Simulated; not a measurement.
# VO3Sr, r2SCAN +U: a self-consistent calculation at fixed positions

Program: an electronic-structure code (development build), plane waves with its own PAW datasets. The cell is a known structure type with other elements put in, at an estimated volume. It was generated, and needn't be a real material.

## Input

Lengths are in Å, energies in eV and positions fractional. Keys for the starting density, mixing and convergence are left out.

```yaml
crystal:
  lattice:
    - [3.84280829, 0.0, 0.0]
    - [0.0, 3.84280829, 0.0]
    - [0.0, 0.0, 3.84280829]
  atoms:
    - { symbol: V, position: [0.0, 0.0, 0.0], spin: 1.0 }
    - { symbol: O, position: [0.5, 0.0, 0.0] }
    - { symbol: O, position: [0.0, 0.5, 0.0] }
    - { symbol: O, position: [0.0, 0.0, 0.5] }
    - { symbol: Sr, position: [0.5, 0.5, 0.5] }
kpoints:
  mp_grid: { grid: [5, 5, 5], shift: [0.5, 0.5, 0.5] }
magnetization:
  spin_polarized: true
scf:
  occupations: { method: fermi_dirac, width: 0.0305 }
hamiltonian:
  pseudopotentials: { kind: paw }
  xc: r2scan
  hubbard:
    projectors: all-electron-ortho-atomic
    sites: [{ species: V, l: d, u_eff: 6.72 }]
basis:
  ecutwfc: 500
```

## Result

- Free energy: -8179.6444 eV per cell, -1635.9289 eV per atom (its zero depends on the PAW datasets)
- Energy extrapolated to zero smearing: -8179.6444 eV per cell
- Valence electrons: 41
- k-points at the start of the run: 63 (the crystal's symmetry wasn't imposed)
- Spin: collinear
- Total spin moment of the cell: about 1.0 μB

Electrons near each atom are the smooth valence density's integral over a sphere (radii in Å: V 1.40, O 0.95, Sr 1.40). The spheres may overlap, only waves up to 11 Å⁻¹ are summed, and the values aren't ionic charges. The spin moments are the program's own, from other spheres that don't overlap.

| Atom | Electrons | Spin moment, μB |
|---|---|---|
| V 1 | 13.29 | 0.88 |
| O 2 | 5.82 | -0.03 |
| O 3 | 5.82 | -0.03 |
| O 4 | 5.82 | -0.03 |
| Sr 5 | 8.08 | 0.00 |

Eigenvalues of the Hubbard occupation matrices (spin up; spin down):

- V 1 3d: 0.18 0.18 0.34 0.34 0.99; 0.10 0.14 0.14 0.29 0.29

Long-wave Fourier components of the smooth valence density, as its integral over the cell times exp(-iG·r), in electrons:

| h k l | d, Å | Re | Im |
|---|---|---|---|
| 0 0 1 | 3.843 | 8.52 | 0.00 |
| 0 1 0 | 3.843 | 8.52 | 0.00 |
| 1 0 0 | 3.843 | 8.52 | 0.00 |
| 0 1 1 | 2.717 | 7.24 | 0.00 |
| 0 1 -1 | 2.717 | 7.36 | 0.00 |
| 1 0 1 | 2.717 | 7.36 | 0.00 |
| 1 0 -1 | 2.717 | 7.24 | 0.00 |
| 1 1 0 | 2.717 | 7.36 | 0.00 |
| 1 -1 0 | 2.717 | 7.24 | 0.00 |
| 1 1 1 | 2.219 | -7.15 | 0.00 |
| 1 1 -1 | 2.219 | -7.15 | 0.00 |
| 1 -1 1 | 2.219 | -7.15 | 0.00 |
| 1 -1 -1 | 2.219 | -7.26 | 0.00 |
| 0 0 2 | 1.921 | 16.1 | 0.00 |

This state isn't known to be the ground state.
